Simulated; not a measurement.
# Mn3Rh3As3, a composed functional: a self-consistent calculation at fixed positions

Program: an electronic-structure code (development build), plane waves with its own PAW datasets. The cell is strained, with displaced atoms. It was generated, and needn't be a real material.

## Input

Lengths are in Å, energies in eV and positions fractional. Keys for the starting density, mixing and convergence are left out.

```yaml
crystal:
  lattice:
    - [6.314983, 0.014837, -0.009803]
    - [-3.144642, 5.601753, 0.145518]
    - [-0.005617, 0.093034, 3.695943]
  atoms:
    - { symbol: Mn, position: [0.565275, 0.996566, 0.505363] }
    - { symbol: Mn, position: [0.42317, 0.416076, 0.492043] }
    - { symbol: Mn, position: [0.002678, 0.584917, 0.498857] }
    - { symbol: Rh, position: [0.255378, 0.011356, 0.993796] }
    - { symbol: Rh, position: [0.730967, 0.741206, 0.003318] }
    - { symbol: Rh, position: [0.995402, 0.242567, 0.010356] }
    - { symbol: As, position: [0.987497, 0.999376, 0.501294] }
    - { symbol: As, position: [0.324758, 0.660859, 0.006487] }
    - { symbol: As, position: [0.661897, 0.33775, 0.011468] }
kpoints:
  mp_grid: { grid: [3, 3, 5], shift: [0.5, 0.0, 0.5] }
magnetization:
  spin_polarized: false
scf:
  occupations: { method: fermi_dirac }
  lower_state_search: "off"
hamiltonian:
  pseudopotentials: { kind: paw }
  xc: { exchange: r2scan, correlation: pbe }
basis:
  ecutwfc: 500
```

## Result

- Free energy: -45544.7871 eV per cell, -5060.5319 eV per atom (its zero depends on the PAW datasets)
- Energy extrapolated to zero smearing: -45544.5890 eV per cell
- Valence electrons: 141
- k-points at the start of the run: 23
- Spin: not polarised

Electrons near each atom are the smooth valence density's integral over a sphere (radii in Å: Mn 1.40, Rh 1.40, As 1.40). The spheres may overlap, only waves up to 11 Å⁻¹ are summed, and the values aren't ionic charges.

| Atom | Electrons |
|---|---|
| Mn 1 | 14.33 |
| Mn 2 | 14.38 |
| Mn 3 | 14.30 |
| Rh 4 | 16.57 |
| Rh 5 | 16.61 |
| Rh 6 | 16.60 |
| As 7 | 14.71 |
| As 8 | 14.53 |
| As 9 | 14.56 |

Long-wave Fourier components of the smooth valence density, as the integral over the cell of the density times exp(-iG·r), in electrons:

| h k l | d, Å | Re | Im |
|---|---|---|---|
| 0 1 0 | 5.604 | 4.19 | -0.71 |
| 1 0 0 | 5.513 | 1.99 | -0.28 |
| 1 -1 0 | 5.490 | 5.55 | -0.15 |
| 0 0 1 | 3.692 | 13.7 | -2.06 |
| 1 1 0 | 3.222 | 6.30 | -3.85 |
| 1 -2 0 | 3.209 | 7.87 | -0.43 |
| 2 -1 0 | 3.158 | 5.47 | 7.76 |
| 0 1 1 | 3.157 | -3.47 | 0.86 |
| 1 -1 -1 | 3.104 | -0.88 | 1.27 |
| 1 0 1 | 3.099 | -1.92 | -0.10 |
| 1 0 -1 | 3.037 | -2.97 | -0.12 |
| 1 -1 1 | 3.026 | 0.38 | 0.48 |
| 0 1 -1 | 3.014 | -1.53 | -3.09 |
| 0 2 0 | 2.802 | 10.6 | -3.16 |

This state isn't known to be the ground state. Spin polarisation was switched off, and a magnetic state may lie much lower.
